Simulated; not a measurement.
# OK2F6Ga, r2SCAN: a self-consistent calculation at fixed positions

Program: an electronic-structure code (development build), plane waves with its own PAW datasets. The cell is a known structure type with other elements put in, then strained and with its atoms displaced. It was generated, and needn't be a real material.

## Input

Lengths are in Å, energies in eV and positions fractional. Keys for the starting density, mixing and convergence are left out.

```yaml
crystal:
  lattice:
    - [3.044472, 5.251948, 0.062527]
    - [-3.029767, 5.243458, 0.131517]
    - [-0.056151, 0.091181, 4.913199]
  atoms:
    - { symbol: O, position: [0.989621, 0.028669, 0.513199] }
    - { symbol: K, position: [0.322034, 0.34343, 0.285436] }
    - { symbol: K, position: [0.686877, 0.647199, 0.714849] }
    - { symbol: F, position: [0.134719, 0.14864, 0.766994] }
    - { symbol: F, position: [0.750575, 0.102527, 0.776968] }
    - { symbol: F, position: [0.186634, 0.701342, 0.751333] }
    - { symbol: F, position: [0.318723, 0.855175, 0.274752] }
    - { symbol: F, position: [0.840767, 0.894851, 0.228258] }
    - { symbol: F, position: [0.884693, 0.266122, 0.22741] }
    - { symbol: Ga, position: [0.991276, 0.971372, 0.981026] }
kpoints:
  mp_grid: { grid: [4, 4, 4], shift: [0.0, 0.0, 0.0] }
magnetization:
  spin_polarized: false
scf:
  occupations: { method: tetrahedron }
  lower_state_search: "off"
hamiltonian:
  pseudopotentials: { kind: paw }
  xc: r2scan
basis:
  ecutwfc: 500
```

## Result

- Free energy: -12298.6814 eV per cell, -1229.8681 eV per atom (its zero depends on the PAW datasets)
- Valence electrons: 79
- k-points at the start of the run: 36
- Spin: not polarised

Electrons near each atom are the smooth valence density's integral over a sphere (radii in Å: O 0.95, K 1.40, F 0.96, Ga 1.40). The spheres may overlap, only waves up to 11 Å⁻¹ are summed, and the values aren't ionic charges.

| Atom | Electrons |
|---|---|
| O 1 | 5.24 |
| K 2 | 7.78 |
| K 3 | 7.79 |
| F 4 | 6.71 |
| F 5 | 6.87 |
| F 6 | 6.72 |
| F 7 | 6.64 |
| F 8 | 6.83 |
| F 9 | 6.67 |
| Ga 10 | 14.42 |

Long-wave Fourier components of the smooth valence density, as its integral over the cell times exp(-iG·r), in electrons:

| h k l | d, Å | Re | Im |
|---|---|---|---|
| 1 0 0 | 5.264 | 23.0 | 0.47 |
| 0 1 0 | 5.248 | 23.6 | 0.59 |
| 1 1 0 | 5.245 | 22.6 | 0.27 |
| 0 0 1 | 4.910 | 5.04 | 1.72 |
| 0 1 1 | 3.656 | 3.22 | 0.36 |
| 1 1 1 | 3.653 | 9.26 | 6.70 |
| 1 0 -1 | 3.592 | 10.6 | -0.25 |
| 1 0 1 | 3.588 | 5.11 | 5.78 |
| 1 1 -1 | 3.520 | 3.77 | 1.16 |
| 0 1 -1 | 3.519 | 11.6 | 0.52 |
| 1 -1 0 | 3.037 | 15.4 | 8.12 |
| 2 1 0 | 3.035 | 13.6 | 1.35 |
| 1 2 0 | 3.026 | 14.7 | 5.23 |
| 2 0 0 | 2.632 | -7.91 | 6.70 |

This state isn't known to be the ground state.
